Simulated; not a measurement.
# Ho2P2, r2SCAN: a self-consistent calculation at fixed positions

Program: an electronic-structure code (development build), plane waves with its own PAW datasets. The cell is a known structure type with other elements put in, at an estimated volume. It was generated, and needn't be a real material.

## Input

Lengths are in Å, energies in eV and positions fractional. Keys for the starting density, mixing and convergence are left out.

```yaml
crystal:
  lattice:
    - [2.825084, 2.825084, 5.650168]
    - [-2.825084, 2.825084, 0.0]
    - [2.825084, 2.825084, 0.0]
  atoms:
    - { symbol: Ho, position: [0.0, 0.0, 0.0], spin: 4.0 }
    - { symbol: Ho, position: [0.5, 0.5, 0.0], spin: -4.0 }
    - { symbol: P, position: [0.0, 0.5, 0.5] }
    - { symbol: P, position: [0.5, 0.0, 0.5] }
kpoints:
  mp_grid: { grid: [3, 5, 6], shift: [0.5, 0.5, 0.0] }
magnetization:
  spin_polarized: true
scf:
  occupations: { method: cold, width: 0.0307 }
hamiltonian:
  pseudopotentials: { kind: paw }
  xc: r2scan
basis:
  ecutwfc: 500
```

## Result

- Free energy: -24189.6100 eV per cell, -6047.4025 eV per atom (its zero depends on the PAW datasets)
- Energy extrapolated to zero smearing: -24189.6100 eV per cell
- Valence electrons: 52
- k-points at the start of the run: 46 (the crystal's symmetry wasn't imposed)
- Spin: collinear
- Total spin moment of the cell: about 0.0 μB

Electrons near each atom are the smooth valence density's integral over a sphere (radii in Å: Ho 1.40, P 1.39). The spheres may overlap, only waves up to 11 Å⁻¹ are summed, and the values aren't ionic charges. The spin moments are the program's own, from other spheres that don't overlap.

| Atom | Electrons | Spin moment, μB |
|---|---|---|
| Ho 1 | 18.75 | 3.95 |
| Ho 2 | 18.75 | -3.95 |
| P 3 | 4.69 | -0.01 |
| P 4 | 4.69 | 0.01 |

Long-wave Fourier components of the smooth valence density, as its integral over the cell times exp(-iG·r), in electrons:

| h k l | d, Å | Re | Im |
|---|---|---|---|
| 0 0 1 | 3.262 | 23.9 | 0.00 |
| 1 1 0 | 3.262 | 23.9 | 0.00 |
| 1 -1 0 | 3.262 | 23.9 | 0.00 |
| 2 0 1 | 3.262 | 23.9 | 0.00 |
| 1 1 1 | 2.825 | 28.9 | 0.00 |
| 1 -1 1 | 2.825 | 28.9 | 0.00 |
| 2 0 0 | 2.825 | 28.9 | 0.00 |
| 0 2 0 | 1.998 | 19.0 | 0.00 |
| 1 1 -1 | 1.998 | 19.0 | 0.00 |
| 1 -1 -1 | 1.998 | 19.0 | 0.00 |
| 2 0 2 | 1.998 | 19.0 | 0.00 |
| 3 1 1 | 1.998 | 19.0 | 0.00 |
| 3 -1 1 | 1.998 | 19.0 | 0.00 |
| 0 2 1 | 1.704 | 15.1 | 0.00 |

This state isn't known to be the ground state. An open f shell has many self-consistent states, and a run often ends in a higher one.
